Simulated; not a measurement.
# TeNi2MgO12, PBE: a self-consistent calculation at fixed positions

Program: an electronic-structure code (development build), plane waves with its own PAW datasets. The cell is a known structure type with other elements put in, at an estimated volume. It was generated, and needn't be a real material.

## Input

Lengths are in Å, energies in eV and positions fractional. Keys for the starting density, mixing and convergence are left out.

```yaml
crystal:
  lattice:
    - [2.656617, 4.601395, 0.0]
    - [-2.656617, 4.601395, 0.0]
    - [0.0, 0.0, 9.713944]
  atoms:
    - { symbol: Te, position: [0.0, 0.0, 0.0] }
    - { symbol: Ni, position: [0.33333, 0.33334, 0.0] }
    - { symbol: Ni, position: [0.66667, 0.66666, 0.0] }
    - { symbol: Mg, position: [0.0, 0.0, 0.5] }
    - { symbol: O, position: [0.307, 0.693, 0.1045] }
    - { symbol: O, position: [0.0, 0.307, 0.1045] }
    - { symbol: O, position: [0.693, 0.0, 0.1045] }
    - { symbol: O, position: [0.0, 0.693, 0.8955] }
    - { symbol: O, position: [0.693, 0.307, 0.8955] }
    - { symbol: O, position: [0.307, 0.0, 0.8955] }
    - { symbol: O, position: [0.307, 0.693, 0.3769] }
    - { symbol: O, position: [0.0, 0.307, 0.3769] }
    - { symbol: O, position: [0.693, 0.0, 0.3769] }
    - { symbol: O, position: [0.0, 0.693, 0.6231] }
    - { symbol: O, position: [0.693, 0.307, 0.6231] }
    - { symbol: O, position: [0.307, 0.0, 0.6231] }
kpoints:
  mp_grid: { grid: [4, 4, 2], shift: [0.0, 0.0, 0.0] }
magnetization:
  spin_polarized: false
scf:
  occupations: { method: fermi_dirac }
  lower_state_search: "off"
hamiltonian:
  pseudopotentials: { kind: paw }
  xc: pbe
basis:
  ecutwfc: 420
```

## Result

- Free energy: -27355.1840 eV per cell, -1709.6990 eV per atom (its zero depends on the PAW datasets)
- Energy extrapolated to zero smearing: -27354.7039 eV per cell
- Valence electrons: 134
- k-points at the start of the run: 8
- Spin: not polarised

Electrons near each atom are the smooth valence density's integral over a sphere (radii in Å: Te 1.40, Ni 1.38, Mg 1.40, O 0.95). The spheres may overlap, only waves up to 11 Å⁻¹ are summed, and the values aren't ionic charges.

| Atom | Electrons |
|---|---|
| Te 1 | 15.47 |
| Ni 2 | 17.50 |
| Ni 3 | 17.50 |
| Mg 4 | 9.93 |
| O 5 | 5.61 |
| O 6 | 5.61 |
| O 7 | 5.61 |
| O 8 | 5.61 |
| O 9 | 5.61 |
| O 10 | 5.61 |
| O 11 | 5.15 |
| O 12 | 5.15 |
| O 13 | 5.15 |
| O 14 | 5.15 |
| O 15 | 5.15 |
| O 16 | 5.15 |

Long-wave Fourier components of the smooth valence density, as its integral over the cell times exp(-iG·r), in electrons:

| h k l | d, Å | Re | Im |
|---|---|---|---|
| 0 0 1 | 9.714 | 42.6 | 0.00 |
| 0 0 2 | 4.857 | 60.9 | 0.00 |
| 0 1 0 | 4.601 | 10.9 | 0.00 |
| 1 0 0 | 4.601 | 10.9 | 0.00 |
| 1 1 0 | 4.601 | 10.9 | 0.00 |
| 0 1 1 | 4.158 | -11.5 | 0.00 |
| 0 1 -1 | 4.158 | -11.5 | 0.00 |
| 1 0 1 | 4.158 | -11.5 | 0.00 |
| 1 0 -1 | 4.158 | -11.5 | 0.00 |
| 1 1 1 | 4.158 | -11.5 | 0.00 |
| 1 1 -1 | 4.158 | -11.5 | 0.00 |
| 0 1 2 | 3.340 | 4.18 | 0.00 |
| 0 1 -2 | 3.340 | 4.18 | 0.00 |
| 1 0 2 | 3.340 | 4.18 | 0.00 |

This state isn't known to be the ground state.
